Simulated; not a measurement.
# V4Li2, r2SCAN: a self-consistent calculation at fixed positions

Program: an electronic-structure code (development build), plane waves with its own PAW datasets. The cell is a known structure type with other elements put in, at an estimated volume. It was generated, and needn't be a real material.

## Input

Lengths are in Å, energies in eV and positions fractional. Keys for the starting density, mixing and convergence are left out.

```yaml
crystal:
  lattice:
    - [0.0, 3.603797, 3.603797]
    - [3.603797, 0.0, 3.603797]
    - [3.603797, 3.603797, 0.0]
  atoms:
    - { symbol: V, position: [0.625, 0.625, 0.625] }
    - { symbol: V, position: [0.125, 0.625, 0.625] }
    - { symbol: V, position: [0.625, 0.625, 0.125] }
    - { symbol: V, position: [0.625, 0.125, 0.625] }
    - { symbol: Li, position: [0.0, 0.0, 0.0] }
    - { symbol: Li, position: [0.25, 0.25, 0.25] }
kpoints:
  mp_grid: { grid: [4, 4, 4], shift: [0.0, 0.0, 0.0] }
magnetization:
  spin_polarized: false
scf:
  occupations: { method: gaussian, width: 0.0459 }
  lower_state_search: "off"
hamiltonian:
  pseudopotentials: { kind: paw }
  xc: r2scan
basis:
  ecutwfc: 500
```

## Result

- Free energy: -12074.4930 eV per cell, -2012.4155 eV per atom (its zero depends on the PAW datasets)
- Energy extrapolated to zero smearing: -12074.4882 eV per cell
- Valence electrons: 58
- k-points at the start of the run: 8
- Spin: not polarised

Electrons near each atom are the smooth valence density's integral over a sphere (radii in Å: V 1.40, Li 1.40). The spheres may overlap, only waves up to 11 Å⁻¹ are summed, and the values aren't ionic charges.

| Atom | Electrons |
|---|---|
| V 1 | 12.31 |
| V 2 | 12.31 |
| V 3 | 12.31 |
| V 4 | 12.31 |
| Li 5 | 2.85 |
| Li 6 | 2.85 |

Long-wave Fourier components of the smooth valence density, as its integral over the cell times exp(-iG·r), in electrons:

| h k l | d, Å | Re | Im |
|---|---|---|---|
| 0 1 0 | 4.161 | -12.0 | 12.0 |
| 1 0 0 | 4.161 | -12.0 | 12.0 |
| 0 0 1 | 4.161 | -12.0 | 12.0 |
| 1 1 1 | 4.161 | -12.0 | -12.0 |
| 1 -1 0 | 2.548 | 3.72 | 0.00 |
| 0 1 -1 | 2.548 | 3.72 | 0.00 |
| 1 0 -1 | 2.548 | 3.72 | 0.00 |
| 1 1 2 | 2.548 | 3.72 | 0.00 |
| 1 2 1 | 2.548 | 3.72 | 0.00 |
| 2 1 1 | 2.548 | 3.72 | 0.00 |
| 0 2 1 | 2.173 | 10.3 | 10.3 |
| 1 2 0 | 2.173 | 10.3 | 10.3 |
| 1 -1 1 | 2.173 | 10.3 | -10.3 |
| 1 -1 -1 | 2.173 | 10.3 | 10.3 |

This state isn't known to be the ground state.
